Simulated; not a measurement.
# Be2Si, a composed functional: a self-consistent calculation at fixed positions

Program: an electronic-structure code (development build), plane waves with its own PAW datasets. The cell is a known structure type with other elements put in, at an estimated volume. It was generated, and needn't be a real material.

## Input

Lengths are in Å, energies in eV and positions fractional. Keys for the starting density, mixing and convergence are left out.

```yaml
crystal:
  lattice:
    - [0.0, 2.596478, 2.596478]
    - [2.596478, 0.0, 2.596478]
    - [2.596478, 2.596478, 0.0]
  atoms:
    - { symbol: Be, position: [0.25, 0.25, 0.25] }
    - { symbol: Be, position: [0.75, 0.75, 0.75] }
    - { symbol: Si, position: [0.0, 0.0, 0.0] }
kpoints:
  mp_grid: { grid: [6, 6, 6], shift: [0.0, 0.0, 0.0] }
magnetization:
  spin_polarized: false
scf:
  occupations: { method: fermi_dirac }
  lower_state_search: "off"
hamiltonian:
  pseudopotentials: { kind: paw }
  xc: { exchange: r2scan, correlation: pbe }
basis:
  ecutwfc: 500
```

## Result

- Free energy: -825.2279 eV per cell, -275.0760 eV per atom (its zero depends on the PAW datasets)
- Energy extrapolated to zero smearing: -825.2241 eV per cell
- Valence electrons: 8
- k-points at the start of the run: 16
- Spin: not polarised

Electrons near each atom are the smooth valence density's integral over a sphere (radii in Å: Be 1.31, Si 1.40). The spheres may overlap, only waves up to 11 Å⁻¹ are summed, and the values aren't ionic charges.

| Atom | Electrons |
|---|---|
| Be 1 | 2.15 |
| Be 2 | 2.15 |
| Si 3 | 3.91 |

Long-wave Fourier components of the smooth valence density, as its integral over the cell times exp(-iG·r), in electrons:

| h k l | d, Å | Re | Im |
|---|---|---|---|
| 0 0 1 | 2.998 | 1.14 | 0.00 |
| 0 1 0 | 2.998 | 1.14 | 0.00 |
| 1 0 0 | 2.998 | 1.14 | 0.00 |
| 1 1 1 | 2.998 | 1.14 | 0.00 |
| 0 1 -1 | 1.836 | -0.20 | 0.00 |
| 1 0 -1 | 1.836 | -0.20 | 0.00 |
| 1 1 2 | 1.836 | -0.20 | 0.00 |
| 1 2 1 | 1.836 | -0.20 | 0.00 |
| 1 -1 0 | 1.836 | -0.20 | 0.00 |
| 2 1 1 | 1.836 | -0.20 | 0.00 |
| 0 1 2 | 1.566 | -0.28 | 0.00 |
| 0 2 1 | 1.566 | -0.28 | 0.00 |
| 1 0 2 | 1.566 | -0.28 | 0.00 |
| 1 1 -1 | 1.566 | -0.28 | 0.00 |

This state isn't known to be the ground state.
